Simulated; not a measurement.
# SbTe4Na3, r2SCAN: a self-consistent calculation at fixed positions

Program: an electronic-structure code (development build), plane waves with its own PAW datasets. The cell is a known structure type with other elements put in, then strained and with its atoms displaced. It was generated, and needn't be a real material.

## Input

Lengths are in Å, energies in eV and positions fractional. Keys for the starting density, mixing and convergence are left out.

```yaml
crystal:
  lattice:
    - [-3.950538, 3.972381, 3.920403]
    - [3.95194, -3.999414, 3.948838]
    - [3.954951, 4.003827, -3.947436]
  atoms:
    - { symbol: Sb, position: [0.008426, 0.005248, 0.013922] }
    - { symbol: Te, position: [0.377775, 0.370907, 0.372138] }
    - { symbol: Te, position: [0.627293, 0.007454, 0.999198] }
    - { symbol: Te, position: [0.991747, 0.997848, 0.622795] }
    - { symbol: Te, position: [0.996186, 0.611474, 0.985073] }
    - { symbol: Na, position: [0.999578, 0.503991, 0.494795] }
    - { symbol: Na, position: [0.494129, 0.000826, 0.49483] }
    - { symbol: Na, position: [0.498705, 0.493724, 0.002085] }
kpoints:
  mp_grid: { grid: [3, 3, 3], shift: [0.0, 0.0, 0.0] }
magnetization:
  spin_polarized: false
scf:
  occupations: { method: tetrahedron }
  lower_state_search: "off"
hamiltonian:
  pseudopotentials: { kind: paw }
  xc: r2scan
basis:
  ecutwfc: 500
```

## Result

- Free energy: -38948.8440 eV per cell, -4868.6055 eV per atom (its zero depends on the PAW datasets)
- Valence electrons: 106
- k-points at the start of the run: 14
- Spin: not polarised

Electrons near each atom are the smooth valence density's integral over a sphere (radii in Å: Sb 1.40, Te 1.40, Na 1.40). The spheres may overlap, only waves up to 11 Å⁻¹ are summed, and the values aren't ionic charges.

| Atom | Electrons |
|---|---|
| Sb 1 | 13.36 |
| Te 2 | 14.27 |
| Te 3 | 14.22 |
| Te 4 | 14.20 |
| Te 5 | 14.20 |
| Na 6 | 8.18 |
| Na 7 | 8.18 |
| Na 8 | 8.17 |

Long-wave Fourier components of the smooth valence density, as its integral over the cell times exp(-iG·r), in electrons:

| h k l | d, Å | Re | Im |
|---|---|---|---|
| 0 1 -1 | 5.621 | 12.4 | -0.41 |
| 0 0 1 | 5.618 | 12.3 | -0.66 |
| 1 -1 0 | 5.612 | 11.5 | -0.83 |
| 1 0 0 | 5.583 | 12.3 | 0.35 |
| 0 1 0 | 5.579 | 11.8 | -2.09 |
| 1 0 -1 | 5.577 | 12.8 | -1.07 |
| 1 -1 1 | 3.988 | -0.96 | -1.26 |
| 1 -1 -1 | 3.953 | -0.83 | 2.02 |
| 1 1 -1 | 3.935 | 0.67 | 0.11 |
| 0 1 -2 | 3.253 | -0.75 | 25.7 |
| 1 -2 1 | 3.251 | -2.00 | 22.9 |
| 1 0 1 | 3.238 | -2.25 | 24.1 |
| 2 -1 0 | 3.235 | -2.25 | -23.0 |
| 1 0 -2 | 3.235 | -1.55 | 24.0 |

This state isn't known to be the ground state.
